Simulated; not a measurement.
# Cs2Sb2Se3S, r2SCAN: a self-consistent calculation at fixed positions

Program: an electronic-structure code (development build), plane waves with its own PAW datasets. The cell is a crystal's, with a point defect. It was generated, and needn't be a real material.

## Input

Lengths are in Å, energies in eV and positions fractional. Keys for the starting density, mixing and convergence are left out.

```yaml
crystal:
  lattice:
    - [2.115147, 3.608563, 0.008482]
    - [-2.106846, 3.60377, 0.01382]
    - [-0.021214, 0.051171, 16.58905]
  atoms:
    - { symbol: Cs, position: [0.333642, 0.292626, 0.240688] }
    - { symbol: Cs, position: [0.64607, 0.697225, 0.760555] }
    - { symbol: Sb, position: [0.896661, 0.131452, 0.996962] }
    - { symbol: Sb, position: [0.984963, 0.188923, 0.500094] }
    - { symbol: Se, position: [0.303868, 0.355303, 0.595537] }
    - { symbol: Se, position: [0.660846, 0.674545, 0.124226] }
    - { symbol: Se, position: [0.243713, 0.401607, 0.91229] }
    - { symbol: S, position: [0.673382, 0.59686, 0.42694] }
kpoints:
  mp_grid: { grid: [5, 5, 1], shift: [0.0, 0.5, 0.0] }
magnetization:
  spin_polarized: false
scf:
  occupations: { method: gaussian, width: 0.0517 }
  lower_state_search: "off"
hamiltonian:
  pseudopotentials: { kind: paw }
  xc: r2scan
basis:
  ecutwfc: 500
```

## Result

- Free energy: -41712.5308 eV per cell, -5214.0663 eV per atom (its zero depends on the PAW datasets)
- Energy extrapolated to zero smearing: -41712.5287 eV per cell
- Valence electrons: 102
- k-points at the start of the run: 13
- Spin: not polarised

Electrons near each atom are the smooth valence density's integral over a sphere (radii in Å: Cs 1.40, Sb 1.40, Se 1.40, S 1.32). The spheres may overlap, only waves up to 11 Å⁻¹ are summed, and the values aren't ionic charges.

| Atom | Electrons |
|---|---|
| Cs 1 | 6.75 |
| Cs 2 | 6.70 |
| Sb 3 | 12.84 |
| Sb 4 | 13.56 |
| Se 5 | 15.16 |
| Se 6 | 15.02 |
| Se 7 | 15.09 |
| S 8 | 5.76 |

Long-wave Fourier components of the smooth valence density, as its integral over the cell times exp(-iG·r), in electrons:

| h k l | d, Å | Re | Im |
|---|---|---|---|
| 0 0 1 | 16.589 | 7.41 | 3.72 |
| 0 0 2 | 8.294 | 28.3 | -11.0 |
| 0 0 3 | 5.530 | -11.1 | 13.8 |
| 0 0 4 | 4.147 | -0.41 | 5.94 |
| 1 0 0 | 3.647 | 1.88 | -3.56 |
| 0 1 0 | 3.640 | -17.7 | -20.6 |
| 1 1 0 | 3.606 | -11.3 | -5.11 |
| 1 0 1 | 3.563 | 12.9 | 11.7 |
| 1 0 -1 | 3.562 | -16.4 | 5.84 |
| 0 1 1 | 3.559 | 9.11 | 5.51 |
| 0 1 -1 | 3.551 | -10.8 | 14.0 |
| 1 1 1 | 3.528 | -13.4 | 0.04 |
| 1 1 -1 | 3.519 | 13.2 | 4.69 |
| 1 0 2 | 3.340 | 25.9 | 8.75 |

This state isn't known to be the ground state.
